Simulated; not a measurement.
# Bi2Li2F8, a composed functional: a self-consistent calculation at fixed positions

Program: an electronic-structure code (development build), plane waves with its own PAW datasets. The cell is a slab in vacuum. It was generated, and needn't be a real material.

## Input

Lengths are in Å, energies in eV and positions fractional. Keys for the starting density, mixing and convergence are left out.

```yaml
crystal:
  lattice:
    - [7.033605, 0.0, 0.0]
    - [2.122126, -5.029897, 0.0]
    - [0.0, 0.0, 15.559858]
  atoms:
    - { symbol: Bi, position: [0.258903, 0.869169, 0.185541] }
    - { symbol: Bi, position: [0.627529, 0.219336, 0.109048] }
    - { symbol: Li, position: [0.045406, 0.501207, 0.029249] }
    - { symbol: Li, position: [0.771829, 0.600255, 0.258789] }
    - { symbol: F, position: [0.998058, 0.227146, 0.292563] }
    - { symbol: F, position: [0.405749, 0.145314, 0.230441] }
    - { symbol: F, position: [0.887361, 0.824897, 0.179061] }
    - { symbol: F, position: [0.264708, 0.472544, 0.080276] }
    - { symbol: F, position: [0.852891, 0.865901, 0.020809] }
    - { symbol: F, position: [0.394863, 0.936334, 0.06961] }
    - { symbol: F, position: [0.966988, 0.248437, 0.111482] }
    - { symbol: F, position: [0.56332, 0.533839, 0.207722] }
kpoints:
  mp_grid: { grid: [3, 4, 1], shift: [0.0, 0.5, 0.0] }
magnetization:
  spin_polarized: false
scf:
  occupations: { method: fermi_dirac }
  lower_state_search: "off"
hamiltonian:
  pseudopotentials: { kind: paw }
  xc:
    exchange: { pbe: { weight: 1.0, kappa: 0.594, mu: 0.11 } }
    correlation: pbesol
basis:
  ecutwfc: 420
```

## Result

- Free energy: -31226.3978 eV per cell, -2602.1998 eV per atom (its zero depends on the PAW datasets)
- Energy extrapolated to zero smearing: -31226.3978 eV per cell
- Valence electrons: 92
- k-points at the start of the run: 6
- Spin: not polarised

Electrons near each atom are the smooth valence density's integral over a sphere (radii in Å: Bi 1.40, Li 1.40, F 0.96). The spheres may overlap, only waves up to 11 Å⁻¹ are summed, and the values aren't ionic charges.

| Atom | Electrons |
|---|---|
| Bi 1 | 12.49 |
| Bi 2 | 12.38 |
| Li 3 | 3.68 |
| Li 4 | 3.00 |
| F 5 | 6.61 |
| F 6 | 6.62 |
| F 7 | 6.62 |
| F 8 | 6.68 |
| F 9 | 6.64 |
| F 10 | 6.65 |
| F 11 | 6.63 |
| F 12 | 6.73 |

Long-wave Fourier components of the smooth valence density, as the integral over the cell of the density times exp(-iG·r), in electrons:

| h k l | d, Å | Re | Im |
|---|---|---|---|
| 0 0 1 | 15.560 | 48.0 | -64.2 |
| 0 0 2 | 7.780 | -13.4 | -49.4 |
| 1 0 0 | 6.480 | -1.41 | -2.51 |
| 1 0 1 | 5.982 | -6.66 | 3.13 |
| 1 0 -1 | 5.982 | 1.29 | -2.92 |
| 0 0 3 | 5.187 | -17.4 | -9.42 |
| 1 1 0 | 5.032 | 5.48 | -0.70 |
| 0 1 0 | 5.030 | 11.4 | -6.21 |
| 1 0 2 | 4.979 | 0.47 | 12.6 |
| 1 0 -2 | 4.979 | 6.33 | -3.94 |
| 1 1 1 | 4.788 | -5.61 | 3.67 |
| 1 1 -1 | 4.788 | 9.59 | 17.1 |
| 0 1 1 | 4.786 | 0.41 | -7.23 |
| 0 1 -1 | 4.786 | 12.7 | 7.56 |

This state isn't known to be the ground state.
